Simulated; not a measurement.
# SiLa2I2, a composed functional: a self-consistent calculation at fixed positions

Program: an electronic-structure code (development build), plane waves with its own PAW datasets. The cell is a known structure type with other elements put in, then strained and with its atoms displaced. It was generated, and needn't be a real material.

## Input

Lengths are in Å, energies in eV and positions fractional. Keys for the starting density, mixing and convergence are left out.

```yaml
crystal:
  lattice:
    - [2.26059, 3.819912, -0.071485]
    - [-2.186369, 3.777061, -0.020388]
    - [-2.335433, 1.115676, 11.005431]
  atoms:
    - { symbol: Si, position: [0.037413, 0.924758, 0.975538] }
    - { symbol: La, position: [0.517696, 0.204217, 0.178969] }
    - { symbol: La, position: [0.599215, 0.811783, 0.860521] }
    - { symbol: I, position: [0.727432, 0.451299, 0.342683] }
    - { symbol: I, position: [0.185562, 0.560479, 0.69919] }
kpoints:
  mp_grid: { grid: [5, 5, 2], shift: [0.0, 0.5, 0.0] }
magnetization:
  spin_polarized: false
scf:
  occupations: { method: fermi_dirac, width: 0.0621 }
  lower_state_search: "off"
hamiltonian:
  pseudopotentials: { kind: paw }
  xc: { exchange: r2scan, correlation: pbesol }
basis:
  ecutwfc: 500
```

## Result

- Free energy: -28271.0203 eV per cell, -5654.2041 eV per atom (its zero depends on the PAW datasets)
- Energy extrapolated to zero smearing: -28271.0198 eV per cell
- Valence electrons: 60
- k-points at the start of the run: 26
- Spin: not polarised

Electrons near each atom are the smooth valence density's integral over a sphere (radii in Å: Si 1.40, La 1.40, I 1.40). The spheres may overlap, only waves up to 11 Å⁻¹ are summed, and the values aren't ionic charges.

| Atom | Electrons |
|---|---|
| Si 1 | 3.43 |
| La 2 | 8.24 |
| La 3 | 8.35 |
| I 4 | 15.29 |
| I 5 | 15.22 |

Long-wave Fourier components of the smooth valence density, as its integral over the cell times exp(-iG·r), in electrons:

| h k l | d, Å | Re | Im |
|---|---|---|---|
| 0 0 1 | 10.991 | 0.43 | 1.19 |
| 0 0 2 | 5.495 | -20.4 | 6.99 |
| 1 0 0 | 3.828 | -5.17 | 4.30 |
| 1 0 -1 | 3.793 | -22.6 | -8.98 |
| 0 1 1 | 3.783 | -2.51 | 1.98 |
| 1 1 0 | 3.782 | 1.17 | 4.20 |
| 0 1 0 | 3.702 | -17.1 | 1.63 |
| 1 1 1 | 3.681 | -17.6 | -3.91 |
| 0 0 3 | 3.664 | 13.1 | -4.21 |
| 1 1 -1 | 3.480 | 8.90 | 9.56 |
| 0 1 2 | 3.465 | 10.2 | -1.58 |
| 1 0 1 | 3.461 | 14.0 | 6.03 |
| 1 0 -2 | 3.384 | 20.8 | 6.36 |
| 0 1 -1 | 3.285 | 25.8 | 2.67 |

This state isn't known to be the ground state.
